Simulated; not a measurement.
# MnCoO2, PBE: a self-consistent calculation at fixed positions

Program: an electronic-structure code (development build), plane waves with its own PAW datasets. The cell is a known structure type with other elements put in, at an estimated volume. It was generated, and needn't be a real material.

## Input

Lengths are in Å, energies in eV and positions fractional. Keys for the starting density, mixing and convergence are left out.

```yaml
crystal:
  lattice:
    - [1.41651531, 2.45347471, 0.0]
    - [-1.41651531, 2.45347471, 0.0]
    - [0.0, -1.63565014, 5.93492747]
  atoms:
    - { symbol: Mn, position: [0.0, 0.0, 0.0], spin: 4.5, spin_axis: [1.0, 0.0, 0.0] }
    - { symbol: Co, position: [0.5, 0.5, 0.5], spin: 3, spin_axis: [1.0, 0.0, 0.0] }
    - { symbol: O, position: [0.11215, 0.11215, 0.33645] }
    - { symbol: O, position: [0.88785, 0.88785, 0.66355] }
kpoints:
  mp_grid: { grid: [7, 7, 3], shift: [0.5, 0.5, 0.5] }
magnetization:
  noncollinear: true
  spin_orbit: false
  spin_spiral: { q: [-0.264, -0.067, -0.385] }
scf:
  occupations: { method: fermi_dirac }
hamiltonian:
  pseudopotentials: { kind: paw }
  xc: pbe
basis:
  ecutwfc: 420
```

## Result

- Free energy: -10158.5923 eV per cell, -2539.6481 eV per atom (its zero depends on the PAW datasets)
- Energy extrapolated to zero smearing: -10158.5695 eV per cell
- Valence electrons: 44
- k-points at the start of the run: 74
- Spin: spinor wavefunctions

Electrons near each atom are the smooth valence density's integral over a sphere (radii in Å: Mn 1.40, Co 1.39, O 0.95). The spheres may overlap, only waves up to 11 Å⁻¹ are summed, and the values aren't ionic charges. The spin moments are the program's own, under a smooth weight round each atom that overlaps its neighbours', so an atom can show some of a neighbour's spin and they needn't add up to the total. Each is in the spiral's frame at its atom.

| Atom | Electrons | Spin moment (x, y, z), μB |
|---|---|---|
| Mn 1 | 14.43 | 3.19, 0.00, 0.00 |
| Co 2 | 18.01 | 0.00, 0.00, 0.00 |
| O 3 | 5.74 | 0.06, 0.10, 0.00 |
| O 4 | 5.74 | 0.06, -0.10, 0.00 |

Long-wave Fourier components of the smooth valence density, as its integral over the cell times exp(-iG·r), in electrons:

| h k l | d, Å | Re | Im |
|---|---|---|---|
| 0 0 1 | 5.935 | -7.81 | 0.00 |
| 0 0 2 | 2.967 | 18.7 | 0.00 |
| 0 1 0 | 2.430 | 3.51 | 0.00 |
| 1 0 0 | 2.430 | 3.52 | 0.00 |
| 1 1 -1 | 2.430 | 3.52 | 0.00 |
| 1 1 0 | 2.365 | 20.8 | 0.00 |
| 0 1 -1 | 2.365 | 20.8 | 0.00 |
| 1 0 -1 | 2.365 | 20.8 | 0.00 |
| 1 1 -2 | 2.149 | 12.0 | 0.00 |
| 0 1 1 | 2.149 | 12.0 | 0.00 |
| 1 0 1 | 2.149 | 12.0 | 0.00 |
| 0 1 -2 | 2.020 | -7.72 | 0.00 |
| 1 0 -2 | 2.020 | -7.70 | 0.00 |
| 1 1 1 | 2.020 | -7.71 | 0.00 |

This state isn't known to be the ground state.
